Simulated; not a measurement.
# Ba12O11, r2SCAN: a self-consistent calculation at fixed positions

Program: an electronic-structure code (development build), plane waves with its own PAW datasets. The cell is a crystal's, with a point defect. It was generated, and needn't be a real material.

## Input

Lengths are in Å, energies in eV and positions fractional. Keys for the starting density, mixing and convergence are left out.

```yaml
crystal:
  lattice:
    - [0.0, 5.56856371, 5.56856371]
    - [5.56856371, 0.0, 5.56856371]
    - [8.35284556, 8.35284556, 0.0]
  atoms:
    - { symbol: Ba, position: [0.0, 0.0, 0.0] }
    - { symbol: Ba, position: [0.0, 0.0, 0.333333333] }
    - { symbol: Ba, position: [0.006819691, 0.006819691, 0.662120206], spin: 0.1667 }
    - { symbol: Ba, position: [0.006819691, 0.493180309, 0.004546461], spin: 0.1667 }
    - { symbol: Ba, position: [0.0, 0.5, 0.333333333] }
    - { symbol: Ba, position: [0.006819691, 0.493180309, 0.662120206], spin: 0.1667 }
    - { symbol: Ba, position: [0.493180309, 0.006819691, 0.004546461], spin: 0.1667 }
    - { symbol: Ba, position: [0.5, 0.0, 0.333333333] }
    - { symbol: Ba, position: [0.493180309, 0.006819691, 0.662120206], spin: 0.1667 }
    - { symbol: Ba, position: [0.493180309, 0.493180309, 0.004546461], spin: 0.1667 }
    - { symbol: Ba, position: [0.5, 0.5, 0.333333333] }
    - { symbol: Ba, position: [0.5, 0.5, 0.666666667] }
    - { symbol: O, position: [0.25, 0.25, 0.166666667] }
    - { symbol: O, position: [0.25, 0.25, 0.5] }
    - { symbol: O, position: [0.25, 0.25, 0.833333333] }
    - { symbol: O, position: [0.25, 0.75, 0.166666667] }
    - { symbol: O, position: [0.25, 0.75, 0.5] }
    - { symbol: O, position: [0.25, 0.75, 0.833333333] }
    - { symbol: O, position: [0.75, 0.25, 0.166666667] }
    - { symbol: O, position: [0.75, 0.25, 0.5] }
    - { symbol: O, position: [0.75, 0.25, 0.833333333] }
    - { symbol: O, position: [0.75, 0.75, 0.166666667] }
    - { symbol: O, position: [0.75, 0.75, 0.5] }
kpoints:
  mp_grid: { grid: [3, 3, 2], shift: [0.0, 0.0, 0.0] }
magnetization:
  spin_polarized: true
scf:
  occupations: { method: fermi_dirac }
hamiltonian:
  pseudopotentials: { kind: paw }
  xc: r2scan
basis:
  ecutwfc: 500
total_charge: 1
```

## Result

- Free energy: -77870.0709 eV per cell, -3385.6553 eV per atom (its zero depends on the PAW datasets)
- Energy extrapolated to zero smearing: -77870.0661 eV per cell
- Valence electrons: 185
- k-points at the start of the run: 8
- Spin: collinear
- Total spin moment of the cell: about 1.0 μB

Electrons near each atom are the smooth valence density's integral over a sphere (radii in Å: Ba 1.40, O 0.95). The spheres may overlap, only waves up to 11 Å⁻¹ are summed, and the values aren't ionic charges. The spin moments are the program's own, from other spheres that don't overlap.

| Atom | Electrons | Spin moment, μB |
|---|---|---|
| Ba 1 | 7.39 | 0.00 |
| Ba 2 | 7.39 | 0.00 |
| Ba 3 | 7.38 | 0.02 |
| Ba 4 | 7.38 | 0.02 |
| Ba 5 | 7.39 | 0.00 |
| Ba 6 | 7.38 | 0.02 |
| Ba 7 | 7.38 | 0.02 |
| Ba 8 | 7.39 | 0.00 |
| Ba 9 | 7.38 | 0.02 |
| Ba 10 | 7.38 | 0.02 |
| Ba 11 | 7.39 | 0.00 |
| Ba 12 | 7.39 | 0.00 |
| O 13 | 5.62 | 0.03 |
| O 14 | 5.62 | 0.03 |
| O 15 | 5.60 | 0.00 |
| O 16 | 5.60 | 0.00 |
| O 17 | 5.60 | 0.00 |
| O 18 | 5.60 | 0.00 |
| O 19 | 5.60 | 0.00 |
| O 20 | 5.60 | 0.00 |
| O 21 | 5.60 | 0.00 |
| O 22 | 5.60 | 0.00 |
| O 23 | 5.60 | 0.00 |

Long-wave Fourier components of the smooth valence density, as its integral over the cell times exp(-iG·r), in electrons:

| h k l | d, Å | Re | Im |
|---|---|---|---|
| 0 0 1 | 9.645 | -3.66 | -6.34 |
| 1 1 1 | 6.820 | 3.70 | 6.41 |
| 1 0 0 | 6.430 | 0.00 | -7.74 |
| 0 1 0 | 6.430 | 0.00 | -7.74 |
| 0 1 1 | 6.430 | 5.76 | -3.33 |
| 1 0 1 | 6.430 | 5.76 | -3.33 |
| 1 1 0 | 5.569 | 5.85 | 0.00 |
| 1 1 2 | 5.569 | -3.70 | 6.41 |
| 0 0 2 | 4.822 | 3.69 | -6.38 |
| 1 0 -1 | 4.678 | -5.58 | -3.22 |
| 0 1 -1 | 4.678 | -5.58 | -3.22 |
| 0 1 2 | 4.678 | 4.48 | 2.59 |
| 1 0 2 | 4.678 | 4.48 | 2.59 |
| 1 -1 0 | 3.938 | -5.18 | 0.00 |

This state isn't known to be the ground state.
